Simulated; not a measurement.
# CaF6Ti, r2SCAN: a self-consistent calculation at fixed positions

Program: an electronic-structure code (development build), plane waves with its own PAW datasets. The cell is a known structure type with other elements put in, at an estimated volume. It was generated, and needn't be a real material.

## Input

Lengths are in Å, energies in eV and positions fractional. Keys for the starting density, mixing and convergence are left out.

```yaml
crystal:
  lattice:
    - [2.565574, -4.443702, 0.0]
    - [-2.565574, 1.481231, 4.808182]
    - [-2.565574, -4.443702, 0.0]
  atoms:
    - { symbol: Ca, position: [0.0, 0.5, 0.5] }
    - { symbol: F, position: [0.154, 0.79, 0.751] }
    - { symbol: F, position: [0.541, 0.79, 0.095] }
    - { symbol: F, position: [0.885, 0.79, 0.364] }
    - { symbol: F, position: [0.846, 0.21, 0.249] }
    - { symbol: F, position: [0.459, 0.21, 0.905] }
    - { symbol: F, position: [0.115, 0.21, 0.636] }
    - { symbol: Ti, position: [0.0, 0.0, 0.0], spin: 1.0 }
kpoints:
  mp_grid: { grid: [5, 4, 4], shift: [0.5, 0.0, 0.5] }
magnetization:
  spin_polarized: true
scf:
  occupations: { method: cold, width: 0.0964 }
hamiltonian:
  pseudopotentials: { kind: paw }
  xc: r2scan
basis:
  ecutwfc: 500
```

## Result

- Free energy: -9198.1977 eV per cell, -1149.7747 eV per atom (its zero depends on the PAW datasets)
- Energy extrapolated to zero smearing: -9198.1977 eV per cell
- Valence electrons: 64
- k-points at the start of the run: 40
- Spin: collinear, with every site's spin moment under 0.01 μB

Electrons near each atom are the smooth valence density's integral over a sphere (radii in Å: Ca 1.40, F 0.96, Ti 1.40). The spheres may overlap, only waves up to 11 Å⁻¹ are summed, and the values aren't ionic charges.

| Atom | Electrons |
|---|---|
| Ca 1 | 8.69 |
| F 2 | 6.77 |
| F 3 | 6.77 |
| F 4 | 6.77 |
| F 5 | 6.77 |
| F 6 | 6.77 |
| F 7 | 6.77 |
| Ti 8 | 12.34 |

Long-wave Fourier components of the smooth valence density, as its integral over the cell times exp(-iG·r), in electrons:

| h k l | d, Å | Re | Im |
|---|---|---|---|
| 0 1 0 | 4.808 | 11.4 | 0.00 |
| 0 0 1 | 4.247 | 3.82 | 0.00 |
| 1 0 1 | 4.247 | 3.82 | 0.00 |
| 1 -1 0 | 4.247 | 3.82 | 0.00 |
| 0 1 1 | 3.783 | 19.0 | 0.00 |
| 1 0 0 | 3.783 | 19.0 | 0.00 |
| 1 -1 1 | 3.783 | 19.0 | 0.00 |
| 0 1 -1 | 2.800 | 9.20 | 0.00 |
| 1 1 1 | 2.800 | 9.20 | 0.00 |
| 1 -2 0 | 2.800 | 9.20 | 0.00 |
| 1 0 2 | 2.566 | -3.22 | 0.00 |
| 1 -1 -1 | 2.566 | -3.22 | 0.00 |
| 2 -1 1 | 2.566 | -3.22 | 0.00 |
| 0 2 1 | 2.420 | 1.21 | 0.00 |

This state isn't known to be the ground state.
